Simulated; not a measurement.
# In4Sm4Ag8, PBE: a self-consistent calculation at fixed positions

Program: an electronic-structure code (development build), plane waves with its own PAW datasets. The cell is disordered. It was generated, and needn't be a real material.

## Input

Lengths are in Å, energies in eV and positions fractional. Keys for the starting density, mixing and convergence are left out.

```yaml
crystal:
  lattice:
    - [7.661288, 0.744836, 2.210033]
    - [-0.117618, 7.149291, 0.310982]
    - [-0.173111, -0.701945, 7.105648]
  atoms:
    - { symbol: In, position: [0.942356, 0.260364, 0.648861] }
    - { symbol: In, position: [0.370316, 0.166588, 0.984642] }
    - { symbol: In, position: [0.154659, 0.414555, 0.850548] }
    - { symbol: In, position: [0.350013, 0.63996, 0.516849] }
    - { symbol: Sm, position: [0.55587, 0.273573, 0.576001] }
    - { symbol: Sm, position: [0.952455, 0.685168, 0.643622] }
    - { symbol: Sm, position: [0.822528, 0.317738, 0.13108] }
    - { symbol: Sm, position: [0.664084, 0.781016, 0.19225] }
    - { symbol: Ag, position: [0.254842, 0.283188, 0.372724] }
    - { symbol: Ag, position: [0.714466, 0.035569, 0.851286] }
    - { symbol: Ag, position: [0.915417, 0.994673, 0.368888] }
    - { symbol: Ag, position: [0.270828, 0.900858, 0.273209] }
    - { symbol: Ag, position: [0.358027, 0.54584, 0.080011] }
    - { symbol: Ag, position: [0.071662, 0.847973, 0.99404] }
    - { symbol: Ag, position: [0.46312, 0.805387, 0.813862] }
    - { symbol: Ag, position: [0.235669, 0.049376, 0.683065] }
kpoints:
  mp_grid: { grid: [3, 3, 3], shift: [0.5, 0.0, 0.5] }
magnetization:
  spin_polarized: false
scf:
  occupations: { method: fermi_dirac }
  lower_state_search: "off"
hamiltonian:
  pseudopotentials: { kind: paw }
  xc: pbe
basis:
  ecutwfc: 420
```

## Result

- Free energy: -116075.5124 eV per cell, -7254.7195 eV per atom (its zero depends on the PAW datasets)
- Energy extrapolated to zero smearing: -116073.7842 eV per cell
- Valence electrons: 268
- k-points at the start of the run: 14
- Spin: not polarised

Electrons near each atom are the smooth valence density's integral over a sphere (radii in Å: In 1.40, Sm 1.40, Ag 1.40). The spheres may overlap, only waves up to 11 Å⁻¹ are summed, and the values aren't ionic charges.

| Atom | Electrons |
|---|---|
| In 1 | 11.66 |
| In 2 | 11.65 |
| In 3 | 11.68 |
| In 4 | 11.58 |
| Sm 5 | 13.72 |
| Sm 6 | 13.70 |
| Sm 7 | 13.69 |
| Sm 8 | 13.66 |
| Ag 9 | 18.11 |
| Ag 10 | 18.18 |
| Ag 11 | 18.14 |
| Ag 12 | 18.14 |
| Ag 13 | 18.08 |
| Ag 14 | 18.02 |
| Ag 15 | 18.09 |
| Ag 16 | 18.19 |

Long-wave Fourier components of the smooth valence density, as its integral over the cell times exp(-iG·r), in electrons:

| h k l | d, Å | Re | Im |
|---|---|---|---|
| 1 0 0 | 7.726 | -0.50 | -41.9 |
| 0 1 0 | 7.106 | 38.2 | 1.61 |
| 0 0 1 | 6.908 | 9.67 | 10.8 |
| 1 0 1 | 5.934 | -14.2 | 2.43 |
| 1 1 0 | 5.530 | 16.1 | 3.80 |
| 0 1 -1 | 5.161 | -6.66 | 13.1 |
| 1 -1 0 | 4.975 | 6.80 | 15.4 |
| 0 1 1 | 4.769 | 5.17 | 24.8 |
| 1 0 -1 | 4.612 | -7.34 | 4.66 |
| 1 1 1 | 4.585 | -2.73 | -13.9 |
| 1 -1 1 | 4.525 | -15.1 | -13.5 |
| 1 1 -1 | 4.091 | 3.49 | 25.6 |
| 2 0 0 | 3.863 | -24.5 | 31.5 |
| 2 0 1 | 3.798 | 13.2 | 19.4 |

This state isn't known to be the ground state.
